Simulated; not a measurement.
# C6Al12N4, r2SCAN: a self-consistent calculation at fixed positions

Program: an electronic-structure code (development build), plane waves with its own PAW datasets. The cell is disordered. It was generated, and needn't be a real material.

## Input

Lengths are in Å, energies in eV and positions fractional. Keys for the starting density, mixing and convergence are left out.

```yaml
crystal:
  lattice:
    - [6.231283, -0.299142, 0.304855]
    - [0.224292, 6.084985, 0.44025]
    - [-0.815365, -0.597281, 6.819409]
  atoms:
    - { symbol: C, position: [0.308902, 0.458121, 0.261505] }
    - { symbol: C, position: [0.819434, 0.282958, 0.506431] }
    - { symbol: Al, position: [0.6531, 0.561247, 0.239155] }
    - { symbol: Al, position: [0.13574, 0.184833, 0.65521] }
    - { symbol: Al, position: [0.383107, 0.506372, 0.761776] }
    - { symbol: Al, position: [0.569316, 0.126351, 0.798452] }
    - { symbol: Al, position: [0.076846, 0.783129, 0.73703] }
    - { symbol: Al, position: [0.520072, 0.947292, 0.170371] }
    - { symbol: Al, position: [0.465641, 0.212308, 0.451351] }
    - { symbol: Al, position: [0.706296, 0.749258, 0.866254] }
    - { symbol: C, position: [0.831243, 0.038242, 0.044375] }
    - { symbol: C, position: [0.270729, 0.017844, 0.930185] }
    - { symbol: C, position: [0.673534, 0.618037, 0.559705] }
    - { symbol: C, position: [0.253373, 0.321734, 0.008531] }
    - { symbol: Al, position: [0.055387, 0.174223, 0.285789] }
    - { symbol: Al, position: [0.158884, 0.737499, 0.102888] }
    - { symbol: Al, position: [0.369769, 0.807983, 0.494613] }
    - { symbol: Al, position: [0.023962, 0.566532, 0.419036] }
    - { symbol: "N", position: [0.787753, 0.920945, 0.418818] }
    - { symbol: "N", position: [0.695811, 0.411801, 0.955555] }
    - { symbol: "N", position: [0.882059, 0.476545, 0.727278] }
    - { symbol: "N", position: [0.959783, 0.280237, 0.924804] }
kpoints:
  mp_grid: { grid: [3, 3, 3], shift: [0.0, 0.0, 0.0] }
magnetization:
  spin_polarized: false
scf:
  occupations: { method: gaussian, width: 0.0182 }
  lower_state_search: "off"
hamiltonian:
  pseudopotentials: { kind: paw }
  xc: r2scan
basis:
  ecutwfc: 500
```

## Result

- Free energy: -9504.8774 eV per cell, -432.0399 eV per atom (its zero depends on the PAW datasets)
- Energy extrapolated to zero smearing: -9504.8763 eV per cell
- Valence electrons: 80
- k-points at the start of the run: 14
- Spin: not polarised

Electrons near each atom are the smooth valence density's integral over a sphere (radii in Å: C 1.06, Al 1.40, N 1.02). The spheres may overlap, only waves up to 11 Å⁻¹ are summed, and the values aren't ionic charges.

| Atom | Electrons |
|---|---|
| C 1 | 3.66 |
| C 2 | 3.51 |
| Al 3 | 2.23 |
| Al 4 | 2.41 |
| Al 5 | 2.39 |
| Al 6 | 2.34 |
| Al 7 | 2.47 |
| Al 8 | 2.41 |
| Al 9 | 2.45 |
| Al 10 | 2.49 |
| C 11 | 3.49 |
| C 12 | 3.64 |
| C 13 | 3.54 |
| C 14 | 3.47 |
| Al 15 | 2.14 |
| Al 16 | 2.17 |
| Al 17 | 2.27 |
| Al 18 | 2.42 |
| N 19 | 4.44 |
| N 20 | 4.70 |
| N 21 | 4.67 |
| N 22 | 4.60 |

Long-wave Fourier components of the smooth valence density, as the integral over the cell of the density times exp(-iG·r), in electrons:

| h k l | d, Å | Re | Im |
|---|---|---|---|
| 0 0 1 | 6.878 | 4.02 | 4.44 |
| 1 0 0 | 6.232 | 4.65 | 8.17 |
| 0 1 0 | 6.104 | -5.58 | -8.33 |
| 1 0 -1 | 4.777 | 4.90 | -8.66 |
| 0 1 -1 | 4.611 | -1.31 | -3.41 |
| 0 1 1 | 4.521 | 3.48 | -11.6 |
| 1 0 1 | 4.474 | -2.16 | -1.57 |
| 1 -1 0 | 4.380 | 1.07 | 2.55 |
| 1 1 0 | 4.341 | -0.89 | -6.54 |
| 1 1 -1 | 3.775 | -8.27 | -1.66 |
| 1 -1 -1 | 3.749 | -7.86 | 4.16 |
| 1 -1 1 | 3.642 | 7.10 | -6.17 |
| 1 1 1 | 3.576 | 12.0 | -4.69 |
| 0 0 2 | 3.439 | 9.69 | 6.31 |

This state isn't known to be the ground state.
